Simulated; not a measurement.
# Y2Ir4, r2SCAN +U with spin-orbit coupling: a self-consistent calculation at fixed positions

Program: an electronic-structure code (development build), plane waves with its own PAW datasets. The cell is strained, with displaced atoms. It was generated, and needn't be a real material.

## Input

Lengths are in Å, energies in eV and positions fractional. Keys for the starting density, mixing and convergence are left out.

```yaml
crystal:
  lattice:
    - [0.014336, 3.668658, 3.672175]
    - [3.671445, 0.016215, 3.670296]
    - [3.697992, 3.693325, -0.010332]
  atoms:
    - { symbol: "Y", position: [0.995196, 0.007238, 0.994872] }
    - { symbol: "Y", position: [0.252054, 0.253384, 0.24818] }
    - { symbol: Ir, position: [0.620702, 0.63518, 0.621518] }
    - { symbol: Ir, position: [0.1221, 0.627578, 0.62466] }
    - { symbol: Ir, position: [0.626698, 0.626901, 0.134734] }
    - { symbol: Ir, position: [0.636763, 0.111411, 0.628397] }
kpoints:
  mp_grid: { grid: [4, 4, 4], shift: [0.5, 0.0, 0.0] }
magnetization:
  noncollinear: true
  spin_orbit: true
scf:
  occupations: { method: fermi_dirac }
hamiltonian:
  pseudopotentials: { kind: paw_fr }
  xc: r2scan
  hubbard:
    projectors: all-electron-ortho-atomic
    sites: [{ species: Ir, l: d, u_eff: 6.08 }]
basis:
  ecutwfc: 500
```

## Result

- Free energy: -55392.3298 eV per cell, -9232.0550 eV per atom (its zero depends on the PAW datasets)
- Energy extrapolated to zero smearing: -55392.2951 eV per cell
- Valence electrons: 90
- k-points at the start of the run: 32
- Spin: spinor wavefunctions, with every site's spin moment under 0.01 μB

Electrons near each atom are the smooth valence density's integral over a sphere (radii in Å: Y 1.40, Ir 1.40). The spheres may overlap, only waves up to 11 Å⁻¹ are summed, and the values aren't ionic charges.

| Atom | Electrons |
|---|---|
| Y 1 | 8.98 |
| Y 2 | 8.98 |
| Ir 3 | 16.52 |
| Ir 4 | 16.52 |
| Ir 5 | 16.51 |
| Ir 6 | 16.53 |

Eigenvalues of the Hubbard occupation matrices (spin and orbital together):

- Ir 3 5d: 0.73 0.73 0.75 0.75 0.84 0.84 0.88 0.88 0.91 0.91
- Ir 4 5d: 0.72 0.72 0.75 0.75 0.84 0.84 0.88 0.88 0.91 0.91
- Ir 5 5d: 0.73 0.73 0.75 0.75 0.84 0.84 0.88 0.88 0.91 0.91
- Ir 6 5d: 0.72 0.72 0.75 0.75 0.84 0.84 0.88 0.88 0.91 0.91

Long-wave Fourier components of the smooth valence density, as its integral over the cell times exp(-iG·r), in electrons:

| h k l | d, Å | Re | Im |
|---|---|---|---|
| 0 0 1 | 4.268 | -11.7 | 10.8 |
| 1 1 1 | 4.252 | -11.6 | -10.3 |
| 1 0 0 | 4.230 | -10.5 | 12.0 |
| 0 1 0 | 4.227 | -9.68 | 12.4 |
| 0 1 1 | 3.677 | -0.56 | -0.06 |
| 1 1 0 | 3.676 | -0.87 | 0.12 |
| 1 0 1 | 3.673 | 0.05 | 0.45 |
| 1 1 2 | 2.613 | 8.67 | 1.16 |
| 1 0 -1 | 2.604 | 8.53 | -1.10 |
| 0 1 -1 | 2.601 | 8.55 | -2.73 |
| 1 2 1 | 2.596 | 8.51 | -1.20 |
| 2 1 1 | 2.595 | 8.41 | -1.78 |
| 1 -1 0 | 2.584 | 8.50 | 2.22 |
| 0 1 2 | 2.227 | 14.3 | 12.3 |

This state isn't known to be the ground state.
